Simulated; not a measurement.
# NiTe2Se4, PBE with spin-orbit coupling: a self-consistent calculation at fixed positions

Program: an electronic-structure code (development build), plane waves with its own PAW datasets. The cell is a known structure type with other elements put in, at an estimated volume. It was generated, and needn't be a real material.

## Input

Lengths are in Å, energies in eV and positions fractional. Keys for the starting density, mixing and convergence are left out.

```yaml
crystal:
  lattice:
    - [0.0, 3.753575, 0.0]
    - [7.065392, -1.876787, 0.0]
    - [3.024363, 0.0, -5.987219]
  atoms:
    - { symbol: Ni, position: [0.0, 0.0, 0.0] }
    - { symbol: Te, position: [0.7408, 0.4816, 0.3049] }
    - { symbol: Te, position: [0.2592, 0.5184, 0.6951] }
    - { symbol: Se, position: [0.6375, 0.275, 0.027] }
    - { symbol: Se, position: [0.3625, 0.725, 0.973] }
    - { symbol: Se, position: [0.1108, 0.2216, 0.5512] }
    - { symbol: Se, position: [0.8892, 0.7784, 0.4488] }
kpoints:
  mp_grid: { grid: [5, 3, 3], shift: [0.0, 0.0, 0.0] }
magnetization:
  noncollinear: true
  spin_orbit: true
scf:
  occupations: { method: gaussian, width: 0.0111 }
hamiltonian:
  pseudopotentials: { kind: paw_fr }
  xc: pbe
basis:
  ecutwfc: 420
```

## Result

- Free energy: -41679.5079 eV per cell, -5954.2154 eV per atom (its zero depends on the PAW datasets)
- Energy extrapolated to zero smearing: -41679.5077 eV per cell
- Valence electrons: 114
- k-points at the start of the run: 23
- Spin: spinor wavefunctions, with every site's spin moment under 0.01 μB

Electrons near each atom are the smooth valence density's integral over a sphere (radii in Å: Ni 1.38, Te 1.40, Se 1.40). The spheres may overlap, only waves up to 11 Å⁻¹ are summed, and the values aren't ionic charges.

| Atom | Electrons |
|---|---|
| Ni 1 | 17.19 |
| Te 2 | 14.12 |
| Te 3 | 14.12 |
| Se 4 | 14.95 |
| Se 5 | 14.95 |
| Se 6 | 15.08 |
| Se 7 | 15.08 |

Long-wave Fourier components of the smooth valence density, as its integral over the cell times exp(-iG·r), in electrons:

| h k l | d, Å | Re | Im |
|---|---|---|---|
| 0 1 0 | 6.306 | -9.97 | 0.00 |
| 0 0 1 | 5.987 | 8.64 | 0.00 |
| 0 1 1 | 5.856 | 17.6 | 0.00 |
| 0 1 -1 | 3.606 | 13.0 | 0.00 |
| 1 0 0 | 3.598 | 16.2 | 0.00 |
| 1 -1 0 | 3.598 | 16.2 | 0.00 |
| 0 2 1 | 3.520 | 14.8 | 0.00 |
| 0 1 2 | 3.353 | 9.89 | 0.00 |
| 1 0 1 | 3.275 | 9.55 | 0.00 |
| 1 -1 -1 | 3.275 | 9.55 | 0.00 |
| 0 2 0 | 3.153 | -9.48 | 0.00 |
| 0 0 2 | 2.994 | 37.0 | 0.00 |
| 0 2 2 | 2.928 | -40.4 | 0.00 |
| 1 0 -1 | 2.922 | -39.6 | 0.00 |

A later search on this cell and these settings reached a state 2.0 meV per atom lower, so the state above isn't the ground state.
